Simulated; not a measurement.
# Tb3Rh3Tl3, PBE: a self-consistent calculation at fixed positions

Program: an electronic-structure code (development build), plane waves with its own PAW datasets. The cell is a known structure type with other elements put in, then strained and with its atoms displaced. It was generated, and needn't be a real material.

## Input

Lengths are in Å, energies in eV and positions fractional. Keys for the starting density, mixing and convergence are left out.

```yaml
crystal:
  lattice:
    - [3.69034, 6.35906, -0.010844]
    - [-3.635207, 6.327229, 0.014962]
    - [-0.012555, 0.001157, 3.736614]
  atoms:
    - { symbol: Tb, position: [0.586928, 0.425095, 0.507765] }
    - { symbol: Tb, position: [0.416096, 0.994239, 0.47987] }
    - { symbol: Tb, position: [0.013115, 0.568148, 0.511157] }
    - { symbol: Rh, position: [0.988749, 0.990786, 0.509481] }
    - { symbol: Tl, position: [0.255831, 0.762323, 0.980533] }
    - { symbol: Tl, position: [0.7565, 0.004518, 0.009574] }
    - { symbol: Tl, position: [0.007908, 0.236434, 0.961694] }
    - { symbol: Rh, position: [0.347039, 0.318103, 0.00549] }
    - { symbol: Rh, position: [0.68725, 0.64852, 0.992339] }
kpoints:
  mp_grid: { grid: [3, 3, 5], shift: [0.0, 0.5, 0.5] }
magnetization:
  spin_polarized: false
scf:
  occupations: { method: fermi_dirac }
  lower_state_search: "off"
hamiltonian:
  pseudopotentials: { kind: paw }
  xc: pbe
basis:
  ecutwfc: 420
```

## Result

- Free energy: -83359.6558 eV per cell, -9262.1840 eV per atom (its zero depends on the PAW datasets)
- Energy extrapolated to zero smearing: -83358.4760 eV per cell
- Valence electrons: 147
- k-points at the start of the run: 23
- Spin: not polarised

Electrons near each atom are the smooth valence density's integral over a sphere (radii in Å: Tb 1.40, Rh 1.40, Tl 1.40). The spheres may overlap, only waves up to 11 Å⁻¹ are summed, and the values aren't ionic charges.

| Atom | Electrons |
|---|---|
| Tb 1 | 17.05 |
| Tb 2 | 17.04 |
| Tb 3 | 17.04 |
| Rh 4 | 16.77 |
| Tl 5 | 11.65 |
| Tl 6 | 11.72 |
| Tl 7 | 11.68 |
| Rh 8 | 16.39 |
| Rh 9 | 16.41 |

Long-wave Fourier components of the smooth valence density, as its integral over the cell times exp(-iG·r), in electrons:

| h k l | d, Å | Re | Im |
|---|---|---|---|
| 1 0 0 | 6.368 | -0.31 | 1.01 |
| 1 1 0 | 6.343 | -0.30 | -1.30 |
| 0 1 0 | 6.320 | -0.67 | -1.09 |
| 0 0 1 | 3.736 | -2.73 | 3.38 |
| 2 1 0 | 3.676 | 11.5 | 11.1 |
| 1 -1 0 | 3.663 | 12.3 | -11.0 |
| 1 2 0 | 3.648 | 15.6 | -3.07 |
| 1 0 -1 | 3.231 | -5.82 | -3.31 |
| 0 1 1 | 3.225 | -4.44 | -4.47 |
| 1 1 1 | 3.220 | -4.28 | 2.05 |
| 1 1 -1 | 3.219 | -7.97 | -3.33 |
| 1 0 1 | 3.215 | -6.72 | 4.91 |
| 0 1 -1 | 3.208 | -4.39 | 0.68 |
| 2 0 0 | 3.184 | 15.6 | 2.39 |

This state isn't known to be the ground state.
